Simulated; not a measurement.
# C8Zn2Ag4Ge2, a composed functional: a self-consistent calculation at fixed positions

Program: an electronic-structure code (development build), plane waves with its own PAW datasets. The cell is a known structure type with other elements put in, at an estimated volume. It was generated, and needn't be a real material.

## Input

Lengths are in Å, energies in eV and positions fractional. Keys for the starting density, mixing and convergence are left out.

```yaml
crystal:
  lattice:
    - [7.010964, 0.0, 0.0]
    - [0.0, 5.518918, 0.0]
    - [0.023231, 0.0, 5.411324]
  atoms:
    - { symbol: C, position: [0.265, 0.773, 0.337] }
    - { symbol: C, position: [0.765, 0.227, 0.837] }
    - { symbol: Zn, position: [0.014, 0.189, 0.004] }
    - { symbol: Zn, position: [0.514, 0.811, 0.504] }
    - { symbol: C, position: [0.737, 0.647, 0.427] }
    - { symbol: C, position: [0.237, 0.353, 0.927] }
    - { symbol: C, position: [0.537, 0.109, 0.391] }
    - { symbol: C, position: [0.037, 0.891, 0.891] }
    - { symbol: Ag, position: [0.75, 0.698, 0.0] }
    - { symbol: Ag, position: [0.25, 0.302, 0.5] }
    - { symbol: Ge, position: [0.261, 0.684, 0.001] }
    - { symbol: Ge, position: [0.761, 0.316, 0.501] }
    - { symbol: C, position: [0.927, 0.167, 0.334] }
    - { symbol: C, position: [0.427, 0.833, 0.834] }
    - { symbol: Ag, position: [0.501, 0.199, 0.012] }
    - { symbol: Ag, position: [0.001, 0.801, 0.512] }
kpoints:
  mp_grid: { grid: [3, 3, 4], shift: [0.0, 0.5, 0.5] }
magnetization:
  spin_polarized: false
scf:
  occupations: { method: fermi_dirac, width: 0.0252 }
  lower_state_search: "off"
hamiltonian:
  pseudopotentials: { kind: paw }
  xc: { exchange: rpbe, correlation: vwn5 }
basis:
  ecutwfc: 420
```

## Result

- Free energy: -48024.7130 eV per cell, -3001.5446 eV per atom (its zero depends on the PAW datasets)
- Energy extrapolated to zero smearing: -48024.7059 eV per cell
- Valence electrons: 160
- k-points at the start of the run: 12
- Spin: not polarised

Electrons near each atom are the smooth valence density's integral over a sphere (radii in Å: C 1.06, Zn 1.40, Ag 1.40, Ge 1.40). The spheres may overlap, only waves up to 11 Å⁻¹ are summed, and the values aren't ionic charges.

| Atom | Electrons |
|---|---|
| C 1 | 3.71 |
| C 2 | 3.71 |
| Zn 3 | 12.73 |
| Zn 4 | 12.73 |
| C 5 | 3.86 |
| C 6 | 3.86 |
| C 7 | 3.76 |
| C 8 | 3.76 |
| Ag 9 | 17.97 |
| Ag 10 | 17.97 |
| Ge 11 | 14.40 |
| Ge 12 | 14.40 |
| C 13 | 3.94 |
| C 14 | 3.94 |
| Ag 15 | 18.39 |
| Ag 16 | 18.39 |

Long-wave Fourier components of the smooth valence density, as its integral over the cell times exp(-iG·r), in electrons:

| h k l | d, Å | Re | Im |
|---|---|---|---|
| 0 1 0 | 5.519 | 3.46 | 0.00 |
| 1 1 0 | 4.337 | -5.32 | 7.31 |
| 1 -1 0 | 4.337 | 5.32 | -7.31 |
| 1 0 1 | 4.293 | -9.09 | 3.11 |
| 1 0 -1 | 4.275 | -10.4 | 0.15 |
| 0 1 1 | 3.864 | -2.14 | 0.69 |
| 0 1 -1 | 3.864 | 2.14 | 0.69 |
| 2 0 0 | 3.505 | -5.52 | 1.42 |
| 1 1 1 | 3.388 | -0.04 | 1.75 |
| 1 -1 1 | 3.388 | -0.04 | 1.75 |
| 1 1 -1 | 3.380 | 0.77 | 0.06 |
| 1 -1 -1 | 3.380 | 0.77 | 0.06 |
| 2 1 0 | 2.959 | 36.5 | -1.47 |
| 2 -1 0 | 2.959 | 36.5 | -1.47 |

This state isn't known to be the ground state.
